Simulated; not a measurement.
# BaB2O5Cu, a composed functional: a self-consistent calculation at fixed positions

Program: an electronic-structure code (development build), plane waves with its own PAW datasets. The cell is strained, with displaced atoms. It was generated, and needn't be a real material. It carries a charge of -2 e.

## Input

Lengths are in Å, energies in eV and positions fractional. Keys for the starting density, mixing and convergence are left out.

```yaml
crystal:
  lattice:
    - [3.310558, 4.595952, -0.092969]
    - [3.312404, -4.597259, 0.152177]
    - [0.397719, 0.105522, -3.964941]
  atoms:
    - { symbol: Ba, position: [0.012348, 0.972097, 0.983593] }
    - { symbol: B, position: [0.458021, 0.868047, 0.637469] }
    - { symbol: B, position: [0.121446, 0.534063, 0.407848] }
    - { symbol: O, position: [0.236546, 0.806867, 0.477217] }
    - { symbol: O, position: [0.524486, 0.078676, 0.726183] }
    - { symbol: O, position: [0.912535, 0.466309, 0.2316] }
    - { symbol: O, position: [0.680435, 0.772177, 0.533411] }
    - { symbol: O, position: [0.250668, 0.325691, 0.511621] }
    - { symbol: Cu, position: [0.591975, 0.428366, 0.50001] }
kpoints:
  mp_grid: { grid: [4, 4, 5], shift: [0.5, 0.5, 0.0] }
magnetization:
  spin_polarized: false
scf:
  occupations: { method: fermi_dirac, width: 0.0287 }
  lower_state_search: "off"
hamiltonian:
  pseudopotentials: { kind: paw }
  xc: { exchange: { pbe: 0.56, slater: 0.44 }, correlation: pbesol }
total_charge: -2
basis:
  ecutwfc: 420
```

## Result

- Free energy: -15534.0636 eV per cell, -1726.0071 eV per atom (its zero depends on the PAW datasets)
- Energy extrapolated to zero smearing: -15534.0620 eV per cell
- Valence electrons: 67
- k-points at the start of the run: 40
- Spin: not polarised

Electrons near each atom are the smooth valence density's integral over a sphere (radii in Å: Ba 1.40, B 1.15, O 0.95, Cu 1.40). The spheres may overlap, only waves up to 11 Å⁻¹ are summed, and the values aren't ionic charges.

| Atom | Electrons |
|---|---|
| Ba 1 | 7.53 |
| B 2 | 5.70 |
| B 3 | 4.14 |
| O 4 | 5.96 |
| O 5 | 6.06 |
| O 6 | 5.84 |
| O 7 | 5.79 |
| O 8 | 5.72 |
| Cu 9 | 19.50 |

Long-wave Fourier components of the smooth valence density, as the integral over the cell of the density times exp(-iG·r), in electrons:

| h k l | d, Å | Re | Im |
|---|---|---|---|
| 0 1 0 | 5.371 | -9.91 | -2.33 |
| 1 0 0 | 5.343 | -11.0 | 4.58 |
| 1 -1 0 | 4.592 | 5.49 | -14.2 |
| 0 0 1 | 3.964 | -28.8 | 1.70 |
| 1 0 1 | 3.356 | 20.0 | -12.8 |
| 1 1 0 | 3.298 | 6.19 | -2.55 |
| 0 1 1 | 3.257 | 17.1 | 12.3 |
| 0 1 -1 | 3.126 | 15.6 | -8.11 |
| 1 -1 1 | 3.083 | -7.32 | 10.0 |
| 1 0 -1 | 3.035 | 18.0 | 7.43 |
| 1 -1 -1 | 2.925 | -5.44 | 6.54 |
| 1 -2 0 | 2.783 | -0.21 | 13.1 |
| 2 -1 0 | 2.771 | 1.74 | 13.4 |
| 0 2 0 | 2.686 | 8.52 | 17.9 |

This state isn't known to be the ground state.
